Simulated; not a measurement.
# Sm3In, r2SCAN: a self-consistent calculation at fixed positions

Program: an electronic-structure code (development build), plane waves with its own PAW datasets. The cell matches entry 1539139 of the Crystallography Open Database, at 0.977 times its volume per atom.

## Input

Lengths are in Å, energies in eV and positions fractional. Keys for the starting density, mixing and convergence are left out.

```yaml
crystal:
  lattice:
    - [4.86132762, 0.0, 0.0]
    - [0.0, 4.86132762, 0.0]
    - [0.0, 0.0, 4.86132762]
  atoms:
    - { symbol: Sm, position: [0.0, 0.5, 0.5] }
    - { symbol: Sm, position: [0.5, 0.0, 0.5] }
    - { symbol: Sm, position: [0.5, 0.5, 0.0] }
    - { symbol: In, position: [0.0, 0.0, 0.0] }
kpoints:
  mp_grid: { grid: [4, 4, 4], shift: [0.5, 0.5, 0.5] }
magnetization:
  spin_polarized: true
scf:
  occupations: { method: fermi_dirac }
hamiltonian:
  pseudopotentials: { kind: paw }
  xc: r2scan
basis:
  ecutwfc: 500
```

## Result

- Free energy: -30387.7929 eV per cell, -7596.9482 eV per atom (its zero depends on the PAW datasets)
- Energy extrapolated to zero smearing: -30387.6757 eV per cell
- Valence electrons: 61
- k-points at the start of the run: 32 (the crystal's symmetry wasn't imposed)
- Spin: collinear
- Total spin moment of the cell: about 18.4 μB

Electrons near each atom are the smooth valence density's integral over a sphere (radii in Å: Sm 1.40, In 1.40). The spheres may overlap, only waves up to 11 Å⁻¹ are summed, and the values aren't ionic charges. The spin moments are the program's own, from other spheres that don't overlap.

| Atom | Electrons | Spin moment, μB |
|---|---|---|
| Sm 1 | 13.82 | 5.91 |
| Sm 2 | 13.82 | 5.91 |
| Sm 3 | 13.82 | 5.91 |
| In 4 | 11.58 | -0.18 |

Long-wave Fourier components of the smooth valence density, as its integral over the cell times exp(-iG·r), in electrons:

| h k l | d, Å | Re | Im |
|---|---|---|---|
| 0 0 1 | 4.861 | -1.78 | 0.00 |
| 0 1 0 | 4.861 | -1.78 | 0.00 |
| 1 0 0 | 4.861 | -1.78 | 0.00 |
| 0 1 1 | 3.438 | -1.26 | 0.00 |
| 0 1 -1 | 3.438 | -1.26 | 0.00 |
| 1 0 1 | 3.438 | -1.26 | 0.00 |
| 1 0 -1 | 3.438 | -1.26 | 0.00 |
| 1 1 0 | 3.438 | -1.26 | 0.00 |
| 1 -1 0 | 3.438 | -1.26 | 0.00 |
| 1 1 1 | 2.807 | 31.5 | 0.00 |
| 1 1 -1 | 2.807 | 31.5 | 0.00 |
| 1 -1 1 | 2.807 | 31.5 | 0.00 |
| 1 -1 -1 | 2.807 | 31.5 | 0.00 |
| 0 0 2 | 2.431 | 26.8 | 0.00 |

This state isn't known to be the ground state. An open f shell has many self-consistent states, and a run often ends in a higher one.
